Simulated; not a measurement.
# Ge7Lu8Au8, r2SCAN: a self-consistent calculation at fixed positions

Program: an electronic-structure code (development build), plane waves with its own PAW datasets. The cell is a crystal's, with a point defect. It was generated, and needn't be a real material.

## Input

Lengths are in Å, energies in eV and positions fractional. Keys for the starting density, mixing and convergence are left out.

```yaml
crystal:
  lattice:
    - [6.193224, 3.785193, -0.135382]
    - [-4.173055, 7.647012, 0.127589]
    - [-0.161839, 0.026271, 7.094202]
  atoms:
    - { symbol: Ge, position: [0.13703, 0.264025, 0.259069] }
    - { symbol: Ge, position: [0.185164, 0.748343, 0.286715] }
    - { symbol: Ge, position: [0.651367, 0.528546, 0.262122] }
    - { symbol: Ge, position: [0.332029, 0.993837, 0.814023] }
    - { symbol: Ge, position: [0.352012, 0.507203, 0.797089] }
    - { symbol: Ge, position: [0.857163, 0.273859, 0.820311] }
    - { symbol: Ge, position: [0.850037, 0.745347, 0.804621] }
    - { symbol: Lu, position: [0.995571, 0.973612, 0.011779] }
    - { symbol: Lu, position: [0.025984, 0.496352, 0.980134] }
    - { symbol: Lu, position: [0.478736, 0.273314, 0.97364] }
    - { symbol: Lu, position: [0.496928, 0.748233, 0.973932] }
    - { symbol: Lu, position: [0.037658, 0.009036, 0.542862] }
    - { symbol: Lu, position: [0.021949, 0.48187, 0.502985] }
    - { symbol: Lu, position: [0.487372, 0.241331, 0.483444] }
    - { symbol: Lu, position: [0.493512, 0.753857, 0.480067] }
    - { symbol: Au, position: [0.180538, 0.246328, 0.742085] }
    - { symbol: Au, position: [0.189809, 0.763655, 0.683553] }
    - { symbol: Au, position: [0.658985, 0.992624, 0.722798] }
    - { symbol: Au, position: [0.625156, 0.494197, 0.690173] }
    - { symbol: Au, position: [0.315508, 0.007752, 0.193975] }
    - { symbol: Au, position: [0.337931, 0.500319, 0.175463] }
    - { symbol: Au, position: [0.822017, 0.262282, 0.195759] }
    - { symbol: Au, position: [0.8459, 0.741163, 0.209839] }
kpoints:
  mp_grid: { grid: [3, 2, 3], shift: [0.0, 0.5, 0.5] }
magnetization:
  spin_polarized: false
scf:
  occupations: { method: methfessel_paxton, width: 0.082 }
  lower_state_search: "off"
hamiltonian:
  pseudopotentials: { kind: paw }
  xc: r2scan
basis:
  ecutwfc: 500
```

## Result

- Free energy: -253388.4639 eV per cell, -11016.8897 eV per atom (its zero depends on the PAW datasets)
- Energy extrapolated to zero smearing: -253388.4624 eV per cell
- Valence electrons: 450
- k-points at the start of the run: 9
- Spin: not polarised

Electrons near each atom are the smooth valence density's integral over a sphere (radii in Å: Ge 1.40, Lu 1.40, Au 1.40). The spheres may overlap, only waves up to 11 Å⁻¹ are summed, and the values aren't ionic charges.

| Atom | Electrons |
|---|---|
| Ge 1 | 13.42 |
| Ge 2 | 13.38 |
| Ge 3 | 13.39 |
| Ge 4 | 13.56 |
| Ge 5 | 13.95 |
| Ge 6 | 13.28 |
| Ge 7 | 13.23 |
| Lu 8 | 23.01 |
| Lu 9 | 23.15 |
| Lu 10 | 23.15 |
| Lu 11 | 23.07 |
| Lu 12 | 22.97 |
| Lu 13 | 22.88 |
| Lu 14 | 22.77 |
| Lu 15 | 23.02 |
| Au 16 | 18.35 |
| Au 17 | 18.33 |
| Au 18 | 18.08 |
| Au 19 | 18.30 |
| Au 20 | 18.13 |
| Au 21 | 18.38 |
| Au 22 | 18.11 |
| Au 23 | 18.13 |

Long-wave Fourier components of the smooth valence density, as its integral over the cell times exp(-iG·r), in electrons:

| h k l | d, Å | Re | Im |
|---|---|---|---|
| 0 1 0 | 8.698 | -19.2 | 2.58 |
| 1 0 0 | 7.246 | 0.17 | -35.8 |
| 0 0 1 | 7.088 | 21.1 | 21.1 |
| 1 1 0 | 5.709 | 9.10 | -16.5 |
| 0 1 1 | 5.579 | -0.61 | 11.7 |
| 1 -1 0 | 5.436 | 14.7 | -6.60 |
| 0 1 -1 | 5.414 | -5.53 | -18.2 |
| 1 0 -1 | 5.165 | 5.19 | 12.4 |
| 1 0 1 | 4.974 | 1.01 | -4.00 |
| 1 1 -1 | 4.467 | 7.14 | 13.9 |
| 1 1 1 | 4.426 | -12.5 | 6.73 |
| 1 -1 -1 | 4.415 | 19.0 | 5.68 |
| 0 2 0 | 4.349 | -12.1 | 17.9 |
| 1 -1 1 | 4.218 | -1.25 | 4.54 |

This state isn't known to be the ground state.
